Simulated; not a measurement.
# ZnI2, a composed functional: a self-consistent calculation at fixed positions

Program: an electronic-structure code (development build), plane waves with its own PAW datasets. The cell is a known structure type with other elements put in, at an estimated volume, with no exact symmetry. It was generated, and needn't be a real material.

## Input

Lengths are in Å, energies in eV and positions fractional. Keys for the starting density, mixing and convergence are left out.

```yaml
crystal:
  lattice:
    - [4.27831169, 0.18628874, 0.10786662]
    - [-1.97782453, 3.5219109, -0.09999967]
    - [-1.90348522, 1.0221766, 7.13120498]
  atoms:
    - { symbol: Zn, position: [0.998261, 0.968851, 0.999735] }
    - { symbol: I, position: [0.276964, 0.727626, 0.763433] }
    - { symbol: I, position: [0.742639, 0.259491, 0.257458] }
kpoints:
  mp_grid: { grid: [5, 5, 3], shift: [0.5, 0.5, 0.5] }
magnetization:
  spin_polarized: false
scf:
  occupations: { method: fermi_dirac }
  lower_state_search: "off"
hamiltonian:
  pseudopotentials: { kind: paw }
  xc: { exchange: { rpbe: 0.18, b88: 0.82 }, correlation: pbe }
basis:
  ecutwfc: 420
```

## Result

- Free energy: -18393.7907 eV per cell, -6131.2636 eV per atom (its zero depends on the PAW datasets)
- Energy extrapolated to zero smearing: -18393.7906 eV per cell
- Valence electrons: 46
- k-points at the start of the run: 38
- Spin: not polarised

Electrons near each atom are the smooth valence density's integral over a sphere (radii in Å: Zn 1.40, I 1.40). The spheres may overlap, only waves up to 11 Å⁻¹ are summed, and the values aren't ionic charges.

| Atom | Electrons |
|---|---|
| Zn 1 | 10.77 |
| I 2 | 15.04 |
| I 3 | 15.04 |

Long-wave Fourier components of the smooth valence density, as the integral over the cell of the density times exp(-iG·r), in electrons:

| h k l | d, Å | Re | Im |
|---|---|---|---|
| 0 0 1 | 7.191 | 11.6 | -0.06 |
| 1 0 0 | 3.782 | 6.72 | 0.26 |
| 0 0 2 | 3.596 | -13.9 | 3.07 |
| 0 1 0 | 3.571 | 6.58 | 1.66 |
| 1 0 -1 | 3.566 | -14.0 | -0.01 |
| 1 -1 -1 | 3.455 | 13.0 | -1.81 |
| 1 -1 0 | 3.416 | -13.1 | 0.59 |
| 0 1 1 | 3.389 | -13.5 | 2.32 |
| 1 0 1 | 3.165 | 29.3 | -2.54 |
| 0 1 -1 | 3.037 | 28.4 | 3.77 |
| 1 -1 -2 | 2.881 | 27.2 | -0.99 |
| 1 0 -2 | 2.816 | 9.31 | 0.15 |
| 1 -1 1 | 2.814 | 3.66 | -0.75 |
| 0 1 2 | 2.728 | 8.85 | 1.48 |

This state isn't known to be the ground state.
